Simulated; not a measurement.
# H4Ti2Fe2, PBE +U: a self-consistent calculation at fixed positions

Program: an electronic-structure code (development build), plane waves with its own PAW datasets. The cell is strained, with displaced atoms. It was generated, and needn't be a real material.

## Input

Lengths are in Å, energies in eV and positions fractional. Keys for the starting density, mixing and convergence are left out.

```yaml
crystal:
  lattice:
    - [4.769354, 0.030559, -0.034805]
    - [-0.553746, 4.683143, 0.009467]
    - [-0.020959, 0.003165, 2.865366]
  atoms:
    - { symbol: H, position: [0.013685, 0.99736, 0.000253] }
    - { symbol: Ti, position: [0.284792, 0.248862, 0.496043] }
    - { symbol: Ti, position: [0.71485, 0.753144, 0.49968] }
    - { symbol: H, position: [0.499877, 0.004437, 0.018265] }
    - { symbol: H, position: [0.01509, 0.495459, 0.470835] }
    - { symbol: H, position: [0.482458, 0.47839, 0.960342] }
    - { symbol: Fe, position: [0.19038, 0.735305, 0.027413] }
    - { symbol: Fe, position: [0.82155, 0.256794, 0.000366] }
kpoints:
  mp_grid: { grid: [4, 4, 6], shift: [0.5, 0.0, 0.5] }
magnetization:
  spin_polarized: false
scf:
  occupations: { method: gaussian, width: 0.0746 }
  lower_state_search: "off"
hamiltonian:
  pseudopotentials: { kind: paw }
  xc: pbe
  hubbard:
    projectors: all-electron-ortho-atomic
    sites:
      - { species: Fe, l: d, u: 6.04, j: 0.45 }
      - { species: Ti, l: d, u: 2.78, j: 0.83 }
basis:
  ecutwfc: 420
```

## Result

- Free energy: -14010.9911 eV per cell, -1751.3739 eV per atom (its zero depends on the PAW datasets)
- Energy extrapolated to zero smearing: -14010.9869 eV per cell
- Valence electrons: 60
- k-points at the start of the run: 48
- Spin: not polarised

Electrons near each atom are the smooth valence density's integral over a sphere (radii in Å: H 0.66, Ti 1.40, Fe 1.40). The spheres may overlap, only waves up to 11 Å⁻¹ are summed, and the values aren't ionic charges.

| Atom | Electrons |
|---|---|
| H 1 | 0.78 |
| Ti 2 | 11.11 |
| Ti 3 | 10.95 |
| H 4 | 0.69 |
| H 5 | 0.70 |
| H 6 | 0.70 |
| Fe 7 | 16.17 |
| Fe 8 | 16.12 |

Eigenvalues of the Hubbard occupation matrices (for one spin):

- Ti 2 3d: 0.18 0.21 0.28 0.41 0.41
- Ti 3 3d: 0.17 0.19 0.29 0.41 0.42
- Fe 7 3d: 0.40 0.53 0.86 0.87 0.90
- Fe 8 3d: 0.35 0.58 0.86 0.86 0.90

Long-wave Fourier components of the smooth valence density, as its integral over the cell times exp(-iG·r), in electrons:

| h k l | d, Å | Re | Im |
|---|---|---|---|
| 1 0 0 | 4.740 | 6.99 | -0.68 |
| 0 1 0 | 4.687 | -1.62 | -0.21 |
| 1 -1 0 | 3.534 | -7.63 | 1.58 |
| 1 1 0 | 3.162 | 6.19 | 0.01 |
| 0 0 1 | 2.865 | 9.54 | -2.18 |
| 1 0 -1 | 2.468 | 11.4 | 0.60 |
| 0 1 1 | 2.447 | 1.16 | -0.20 |
| 0 1 -1 | 2.442 | -1.99 | -0.29 |
| 1 0 1 | 2.437 | 7.84 | -0.98 |
| 2 0 0 | 2.370 | -21.9 | 0.90 |
| 0 2 0 | 2.343 | -28.7 | -0.63 |
| 1 -1 -1 | 2.239 | -26.7 | -0.79 |
| 2 -1 0 | 2.216 | -17.3 | 1.21 |
| 1 -1 1 | 2.212 | -27.2 | 2.59 |

This state isn't known to be the ground state.
